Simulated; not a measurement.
# Ni2C2O6, LDA +U: a self-consistent calculation at fixed positions

Program: an electronic-structure code (development build), plane waves with its own PAW datasets. The cell matches entry 9007712 of the Crystallography Open Database, at 1.016 times its volume per atom.

## Input

Lengths are in Å, energies in eV and positions fractional. Keys for the starting density, mixing and convergence are left out.

```yaml
crystal:
  lattice:
    - [2.31770637, 1.33812526, 4.93692515]
    - [-2.31770637, 1.33812526, 4.93692515]
    - [0.0, -2.67626058, 4.93692515]
  atoms:
    - { symbol: Ni, position: [0.0, 0.0, 0.0] }
    - { symbol: Ni, position: [0.5, 0.5, 0.5] }
    - { symbol: C, position: [0.25, 0.25, 0.25] }
    - { symbol: C, position: [0.75, 0.75, 0.75] }
    - { symbol: O, position: [0.9701, 0.25, 0.5299] }
    - { symbol: O, position: [0.5299, 0.9701, 0.25] }
    - { symbol: O, position: [0.25, 0.5299, 0.9701] }
    - { symbol: O, position: [0.0299, 0.75, 0.4701] }
    - { symbol: O, position: [0.4701, 0.0299, 0.75] }
    - { symbol: O, position: [0.75, 0.4701, 0.0299] }
kpoints:
  mp_grid: { grid: [5, 5, 5], shift: [0.5, 0.5, 0.5] }
magnetization:
  spin_polarized: true
scf:
  occupations: { method: fermi_dirac, width: 0.0118 }
hamiltonian:
  pseudopotentials: { kind: paw }
  xc: lda
  hubbard:
    projectors: all-electron-ortho-atomic
    sites: [{ species: Ni, l: d, u_eff: 3.6 }]
basis:
  ecutwfc: 420
```

## Result

- Free energy: -15358.5641 eV per cell, -1535.8564 eV per atom (its zero depends on the PAW datasets)
- Energy extrapolated to zero smearing: -15358.5641 eV per cell
- Valence electrons: 80
- k-points at the start of the run: 63 (the crystal's symmetry wasn't imposed)
- Spin: collinear
- Total spin moment of the cell: about 0.0 μB

Electrons near each atom are the smooth valence density's integral over a sphere (radii in Å: Ni 1.38, C 1.06, O 0.95). The spheres may overlap, only waves up to 11 Å⁻¹ are summed, and the values aren't ionic charges. The spin moments are the program's own, from other spheres that don't overlap.

| Atom | Electrons | Spin moment, μB |
|---|---|---|
| Ni 1 | 17.47 | -1.62 |
| Ni 2 | 17.47 | 1.62 |
| C 3 | 5.82 | 0.00 |
| C 4 | 5.82 | 0.00 |
| O 5 | 5.93 | 0.00 |
| O 6 | 5.93 | 0.00 |
| O 7 | 5.93 | 0.00 |
| O 8 | 5.93 | 0.00 |
| O 9 | 5.93 | 0.00 |
| O 10 | 5.93 | 0.00 |

Long-wave Fourier components of the smooth valence density, as its integral over the cell times exp(-iG·r), in electrons:

| h k l | d, Å | Re | Im |
|---|---|---|---|
| 1 0 1 | 3.529 | 18.0 | 0.00 |
| 0 1 1 | 3.529 | 18.0 | 0.00 |
| 1 1 0 | 3.529 | 18.0 | 0.00 |
| 1 1 2 | 2.722 | 34.3 | 0.00 |
| 2 1 1 | 2.722 | 34.3 | 0.00 |
| 1 2 1 | 2.722 | 34.3 | 0.00 |
| 2 2 2 | 2.469 | -1.79 | 0.00 |
| 0 1 -1 | 2.318 | 16.8 | 0.00 |
| 1 0 -1 | 2.318 | 16.8 | 0.00 |
| 1 -1 0 | 2.318 | 16.8 | 0.00 |
| 0 1 2 | 2.098 | -14.9 | 0.00 |
| 1 0 2 | 2.098 | 14.9 | 0.00 |
| 2 0 1 | 2.098 | -14.9 | 0.00 |
| 0 2 1 | 2.098 | 14.9 | 0.00 |

This state isn't known to be the ground state.
